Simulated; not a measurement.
# Bi2Se2Te, r2SCAN: a self-consistent calculation at fixed positions

Program: an electronic-structure code (development build), plane waves with its own PAW datasets. The cell matches entry 9004849 of the Crystallography Open Database, at 1.043 times its volume per atom.

## Input

Lengths are in Å, energies in eV and positions fractional. Keys for the starting density, mixing and convergence are left out.

```yaml
crystal:
  lattice:
    - [4.242695, 0.0, 0.0]
    - [-2.121348, 3.674288, 0.0]
    - [-2.121348, 1.224763, 9.850934]
  atoms:
    - { symbol: Bi, position: [0.39806, 0.60194, 0.19418] }
    - { symbol: Bi, position: [0.60194, 0.39806, 0.80582] }
    - { symbol: Se, position: [0.2116, 0.7884, 0.6348] }
    - { symbol: Se, position: [0.7884, 0.2116, 0.3652] }
    - { symbol: Te, position: [0.0, 0.0, 0.0] }
kpoints:
  mp_grid: { grid: [5, 5, 2], shift: [0.0, 0.0, 0.5] }
magnetization:
  spin_polarized: false
scf:
  occupations: { method: gaussian, width: 0.0651 }
  lower_state_search: "off"
hamiltonian:
  pseudopotentials: { kind: paw }
  xc: r2scan
basis:
  ecutwfc: 500
```

## Result

- Free energy: -42774.5292 eV per cell, -8554.9058 eV per atom (its zero depends on the PAW datasets)
- Energy extrapolated to zero smearing: -42774.5292 eV per cell
- Valence electrons: 78
- k-points at the start of the run: 15
- Spin: not polarised

Electrons near each atom are the smooth valence density's integral over a sphere (radii in Å: Bi 1.40, Se 1.40, Te 1.40). The spheres may overlap, only waves up to 11 Å⁻¹ are summed, and the values aren't ionic charges.

| Atom | Electrons |
|---|---|
| Bi 1 | 12.64 |
| Bi 2 | 12.64 |
| Se 3 | 14.85 |
| Se 4 | 14.85 |
| Te 5 | 14.21 |

Long-wave Fourier components of the smooth valence density, as its integral over the cell times exp(-iG·r), in electrons:

| h k l | d, Å | Re | Im |
|---|---|---|---|
| 0 0 1 | 9.851 | 4.23 | 0.00 |
| 0 0 2 | 4.926 | -7.86 | 0.00 |
| 0 1 0 | 3.646 | 1.69 | 0.00 |
| 1 0 0 | 3.646 | 1.69 | 0.00 |
| 1 -1 -1 | 3.646 | 1.69 | 0.00 |
| 0 1 1 | 3.566 | -5.31 | 0.00 |
| 1 -1 0 | 3.566 | -5.32 | 0.00 |
| 1 0 -1 | 3.566 | -5.31 | 0.00 |
| 0 1 -1 | 3.290 | 8.91 | 0.00 |
| 1 -1 -2 | 3.290 | 8.92 | 0.00 |
| 1 0 1 | 3.290 | 8.91 | 0.00 |
| 0 0 3 | 3.284 | 14.3 | 0.00 |
| 0 1 2 | 3.120 | 46.8 | 0.00 |
| 1 0 -2 | 3.120 | 46.8 | 0.00 |

This state isn't known to be the ground state.
